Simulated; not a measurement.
# Pt6Cr2, PBE: a self-consistent calculation at fixed positions

Program: an electronic-structure code (development build), plane waves with its own PAW datasets. The cell is strained, with displaced atoms. It was generated, and needn't be a real material.

## Input

Lengths are in Å, energies in eV and positions fractional. Keys for the starting density, mixing and convergence are left out.

```yaml
crystal:
  lattice:
    - [3.929658, 0.002899, -3.943479]
    - [-0.010874, 3.936475, -0.013773]
    - [3.846229, -0.024648, 3.86005]
  atoms:
    - { symbol: Pt, position: [0.282817, 0.500328, 0.783515], spin: 0.0 }
    - { symbol: Pt, position: [0.721046, 0.512672, 0.218839], spin: 0.0 }
    - { symbol: Pt, position: [0.003928, 0.020458, 0.51276], spin: 0.0 }
    - { symbol: Pt, position: [0.49652, 0.002899, 0.969391], spin: 0.0 }
    - { symbol: Pt, position: [0.213883, 0.518119, 0.216907], spin: 0.0 }
    - { symbol: Pt, position: [0.712492, 0.498502, 0.738258], spin: 0.0 }
    - { symbol: Cr, position: [0.989673, 0.004094, 0.986743], spin: 3.0 }
    - { symbol: Cr, position: [0.486, 0.983907, 0.461186], spin: 3.0 }
kpoints:
  mp_grid: { grid: [3, 5, 4], shift: [0.5, 0.0, 0.0] }
magnetization:
  spin_polarized: true
scf:
  occupations: { method: fermi_dirac }
hamiltonian:
  pseudopotentials: { kind: paw }
  xc: pbe
basis:
  ecutwfc: 420
```

## Result

- Free energy: -81893.3619 eV per cell, -10236.6702 eV per atom (its zero depends on the PAW datasets)
- Energy extrapolated to zero smearing: -81893.1991 eV per cell
- Valence electrons: 136
- k-points at the start of the run: 31
- Spin: collinear
- Total spin moment of the cell: about 5.3 μB

Electrons near each atom are the smooth valence density's integral over a sphere (radii in Å: Pt 1.40, Cr 1.40). The spheres may overlap, only waves up to 11 Å⁻¹ are summed, and the values aren't ionic charges. The spin moments are the program's own, from other spheres that don't overlap.

| Atom | Electrons | Spin moment, μB |
|---|---|---|
| Pt 1 | 17.44 | -0.13 |
| Pt 2 | 17.13 | -0.04 |
| Pt 3 | 16.98 | 0.00 |
| Pt 4 | 17.37 | -0.07 |
| Pt 5 | 17.21 | -0.06 |
| Pt 6 | 17.27 | -0.07 |
| Cr 7 | 13.37 | 2.61 |
| Cr 8 | 13.30 | 2.76 |

Long-wave Fourier components of the smooth valence density, as the integral over the cell of the density times exp(-iG·r), in electrons:

| h k l | d, Å | Re | Im |
|---|---|---|---|
| 1 0 0 | 5.567 | -5.99 | -0.94 |
| 0 0 1 | 5.449 | 8.22 | 2.44 |
| 0 1 0 | 3.936 | -4.81 | 1.36 |
| 1 0 -1 | 3.901 | -4.82 | 2.11 |
| 1 0 1 | 3.887 | -5.24 | -6.30 |
| 1 1 0 | 3.216 | 5.09 | -3.19 |
| 1 -1 0 | 3.212 | 3.96 | 1.52 |
| 0 1 -1 | 3.204 | -8.61 | -0.79 |
| 0 1 1 | 3.177 | -3.21 | 1.80 |
| 2 0 0 | 2.784 | 1.02 | -5.92 |
| 1 1 -1 | 2.781 | -2.04 | 0.07 |
| 1 -1 1 | 2.774 | -2.50 | 8.82 |
| 1 -1 -1 | 2.761 | -2.14 | -4.63 |
| 1 1 1 | 2.758 | -2.45 | 12.6 |

This state isn't known to be the ground state.
